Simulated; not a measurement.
# O4Br2Fe2Bi2Si, a composed functional: a self-consistent calculation at fixed positions

Program: an electronic-structure code (development build), plane waves with its own PAW datasets. The cell is a crystal's, with a point defect. It was generated, and needn't be a real material.

## Input

Lengths are in Å, energies in eV and positions fractional. Keys for the starting density, mixing and convergence are left out.

```yaml
crystal:
  lattice:
    - [7.757494, -0.059186, 0.008006]
    - [-0.03229, 4.242574, -0.003242]
    - [-1.23188, 0.004796, 5.931897]
  atoms:
    - { symbol: O, position: [0.874017, 0.213121, 0.52276] }
    - { symbol: O, position: [0.145471, 0.7441, 0.452908] }
    - { symbol: O, position: [0.405878, 0.25553, 0.564826] }
    - { symbol: O, position: [0.585158, 0.715686, 0.434905] }
    - { symbol: Br, position: [0.815999, 0.743404, 0.048434] }
    - { symbol: Br, position: [0.177642, 0.230616, 0.992048] }
    - { symbol: Fe, position: [0.922385, 0.755283, 0.669191] }
    - { symbol: Fe, position: [0.086614, 0.246286, 0.307629] }
    - { symbol: Bi, position: [0.60093, 0.237389, 0.305265] }
    - { symbol: Bi, position: [0.375429, 0.691493, 0.657512] }
    - { symbol: Si, position: [0.284457, 0.764362, 0.215808] }
kpoints:
  mp_grid: { grid: [3, 4, 3], shift: [0.0, 0.0, 0.5] }
magnetization:
  spin_polarized: false
scf:
  occupations: { method: fermi_dirac, width: 0.0305 }
  lower_state_search: "off"
hamiltonian:
  pseudopotentials: { kind: paw }
  xc:
    exchange: { pbe: { weight: 1.0, kappa: 0.975, mu: 0.1375 } }
    correlation: { pbe: { weight: 1.0, beta: 0.0634 } }
basis:
  ecutwfc: 420
```

## Result

- Free energy: -41749.8274 eV per cell, -3795.4389 eV per atom (its zero depends on the PAW datasets)
- Energy extrapolated to zero smearing: -41749.7883 eV per cell
- Valence electrons: 104
- k-points at the start of the run: 19
- Spin: not polarised

Electrons near each atom are the smooth valence density's integral over a sphere (radii in Å: O 0.95, Br 1.40, Fe 1.40, Bi 1.40, Si 1.40). The spheres may overlap, only waves up to 11 Å⁻¹ are summed, and the values aren't ionic charges.

| Atom | Electrons |
|---|---|
| O 1 | 5.48 |
| O 2 | 5.69 |
| O 3 | 5.67 |
| O 4 | 5.59 |
| Br 5 | 6.03 |
| Br 6 | 6.32 |
| Fe 7 | 15.02 |
| Fe 8 | 15.53 |
| Bi 9 | 12.69 |
| Bi 10 | 13.19 |
| Si 11 | 3.39 |

Long-wave Fourier components of the smooth valence density, as its integral over the cell times exp(-iG·r), in electrons:

| h k l | d, Å | Re | Im |
|---|---|---|---|
| 1 0 0 | 7.596 | 8.33 | -5.92 |
| 0 0 1 | 5.933 | -32.7 | -7.11 |
| 1 0 -1 | 5.216 | 2.63 | 0.33 |
| 1 0 1 | 4.275 | 2.31 | 2.29 |
| 0 1 0 | 4.242 | -1.86 | 1.38 |
| 2 0 0 | 3.798 | 12.3 | 0.81 |
| 1 -1 0 | 3.728 | 8.28 | 1.97 |
| 1 1 0 | 3.680 | 0.27 | 3.36 |
| 2 0 -1 | 3.541 | 25.2 | -4.14 |
| 0 1 -1 | 3.453 | 30.8 | 0.00 |
| 0 1 1 | 3.448 | -27.4 | -5.46 |
| 1 -1 -1 | 3.306 | -2.20 | -4.42 |
| 1 1 -1 | 3.276 | 1.16 | -4.97 |
| 1 -1 1 | 3.026 | 11.2 | 0.50 |

This state isn't known to be the ground state.
